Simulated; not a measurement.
# Sn2Ta6, HSE06: a self-consistent calculation at fixed positions

Program: an electronic-structure code (development build), plane waves with its own PAW datasets. The cell matches entry 4123983 of the Crystallography Open Database, at 0.997 times its volume per atom.

## Input

Lengths are in Å, energies in eV and positions fractional. Keys for the starting density, mixing and convergence are left out.

```yaml
crystal:
  lattice:
    - [5.270449, 0.0, 0.0]
    - [0.0, 5.270449, 0.0]
    - [0.0, 0.0, 5.270449]
  atoms:
    - { symbol: Sn, position: [0.0, 0.0, 0.0] }
    - { symbol: Sn, position: [0.5, 0.5, 0.5] }
    - { symbol: Ta, position: [0.25, 0.0, 0.5] }
    - { symbol: Ta, position: [0.5, 0.75, 0.0] }
    - { symbol: Ta, position: [0.75, 0.0, 0.5] }
    - { symbol: Ta, position: [0.5, 0.25, 0.0] }
    - { symbol: Ta, position: [0.0, 0.5, 0.75] }
    - { symbol: Ta, position: [0.0, 0.5, 0.25] }
kpoints:
  mp_grid: { grid: [2, 2, 2], shift: [0, 0, 0] }
magnetization:
  spin_polarized: false
scf:
  occupations: { method: fermi_dirac }
hamiltonian:
  pseudopotentials: { kind: paw }
  xc: hse06
basis:
  ecutwfc: 420
```

## Result

The hybrid ran on the mesh above. Its free energy and density were then corrected to a 4×4×4 mesh, by adding the change that a PBE run showed between the two meshes.

- Free energy: -71654.2142 eV per cell, -8956.7768 eV per atom (its zero depends on the PAW datasets)
- Valence electrons: 106
- k-points at the start of the run: 4
- Spin: not polarised

Electrons near each atom are the smooth valence density's integral over a sphere (radii in Å: Sn 1.40, Ta 1.40). The spheres may overlap, only waves up to 11 Å⁻¹ are summed, and the values aren't ionic charges.

| Atom | Electrons |
|---|---|
| Sn 1 | 12.64 |
| Sn 2 | 12.64 |
| Ta 3 | 11.29 |
| Ta 4 | 11.29 |
| Ta 5 | 11.29 |
| Ta 6 | 11.29 |
| Ta 7 | 11.29 |
| Ta 8 | 11.29 |

Long-wave Fourier components of the smooth valence density, as its integral over the cell times exp(-iG·r), in electrons:

| h k l | d, Å | Re | Im |
|---|---|---|---|
| 0 1 1 | 3.727 | 2.82 | 0.00 |
| 0 1 -1 | 3.727 | 2.82 | 0.00 |
| 1 0 1 | 3.727 | 2.82 | 0.00 |
| 1 0 -1 | 3.727 | 2.82 | 0.00 |
| 1 1 0 | 3.727 | 2.82 | 0.00 |
| 1 -1 0 | 3.727 | 2.82 | 0.00 |
| 0 0 2 | 2.635 | 25.7 | 0.00 |
| 0 2 0 | 2.635 | 25.7 | 0.00 |
| 2 0 0 | 2.635 | 25.7 | 0.00 |
| 0 1 2 | 2.357 | 18.3 | 0.00 |
| 0 1 -2 | 2.357 | 18.3 | 0.00 |
| 0 2 1 | 2.357 | -18.3 | 0.00 |
| 0 2 -1 | 2.357 | -18.3 | 0.00 |
| 1 0 2 | 2.357 | -18.3 | 0.00 |

This state isn't known to be the ground state.
